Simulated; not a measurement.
# In4As4Ca2, r2SCAN: a self-consistent calculation at fixed positions

Program: an electronic-structure code (development build), plane waves with its own PAW datasets. The cell is a crystal's, with a point defect. It was generated, and needn't be a real material.

## Input

Lengths are in Å, energies in eV and positions fractional. Keys for the starting density, mixing and convergence are left out.

```yaml
crystal:
  lattice:
    - [4.093528, 0.076967, -0.01512]
    - [-1.980108, 3.610986, -0.132696]
    - [-0.06461, -0.692056, 18.34854]
  atoms:
    - { symbol: In, position: [0.32325, 0.658551, 0.166975] }
    - { symbol: In, position: [0.566304, 0.289308, 0.658339] }
    - { symbol: In, position: [0.377018, 0.737095, 0.325726] }
    - { symbol: In, position: [0.651935, 0.357912, 0.822475] }
    - { symbol: As, position: [0.318153, 0.648669, 0.607978] }
    - { symbol: As, position: [0.678863, 0.343034, 0.106043] }
    - { symbol: As, position: [0.308446, 0.646702, 0.914072] }
    - { symbol: Ca, position: [0.636332, 0.343786, 0.413472] }
    - { symbol: Ca, position: [0.973065, 0.03458, 0.008399] }
    - { symbol: As, position: [0.963044, 0.955442, 0.488634] }
kpoints:
  mp_grid: { grid: [5, 5, 1], shift: [0.5, 0.5, 0.5] }
magnetization:
  spin_polarized: false
scf:
  occupations: { method: fermi_dirac, width: 0.0456 }
  lower_state_search: "off"
hamiltonian:
  pseudopotentials: { kind: paw }
  xc: r2scan
basis:
  ecutwfc: 500
```

## Result

- Free energy: -45549.9578 eV per cell, -4554.9958 eV per atom (its zero depends on the PAW datasets)
- Energy extrapolated to zero smearing: -45549.9377 eV per cell
- Valence electrons: 132
- k-points at the start of the run: 13
- Spin: not polarised

Electrons near each atom are the smooth valence density's integral over a sphere (radii in Å: In 1.40, As 1.40, Ca 1.40). The spheres may overlap, only waves up to 11 Å⁻¹ are summed, and the values aren't ionic charges.

| Atom | Electrons |
|---|---|
| In 1 | 11.51 |
| In 2 | 11.60 |
| In 3 | 11.49 |
| In 4 | 11.30 |
| As 5 | 14.14 |
| As 6 | 14.28 |
| As 7 | 14.08 |
| Ca 8 | 8.73 |
| Ca 9 | 8.47 |
| As 10 | 13.95 |

Long-wave Fourier components of the smooth valence density, as the integral over the cell of the density times exp(-iG·r), in electrons:

| h k l | d, Å | Re | Im |
|---|---|---|---|
| 0 0 1 | 18.308 | -1.39 | 0.89 |
| 0 0 2 | 9.154 | 15.3 | -8.03 |
| 0 0 3 | 6.103 | -4.74 | 1.86 |
| 0 0 4 | 4.577 | -31.6 | 4.84 |
| 0 0 5 | 3.662 | -6.02 | -4.50 |
| 0 1 0 | 3.640 | -19.4 | 5.84 |
| 1 0 0 | 3.624 | -23.8 | -5.28 |
| 0 1 -1 | 3.623 | -18.9 | -0.31 |
| 1 0 -1 | 3.584 | -1.05 | 4.59 |
| 1 0 1 | 3.527 | -2.20 | -1.82 |
| 0 1 1 | 3.519 | -1.85 | -10.5 |
| 1 -1 0 | 3.512 | -15.4 | 2.70 |
| 0 1 -2 | 3.474 | 22.9 | -3.41 |
| 1 -1 1 | 3.470 | -2.36 | 4.93 |

This state isn't known to be the ground state.
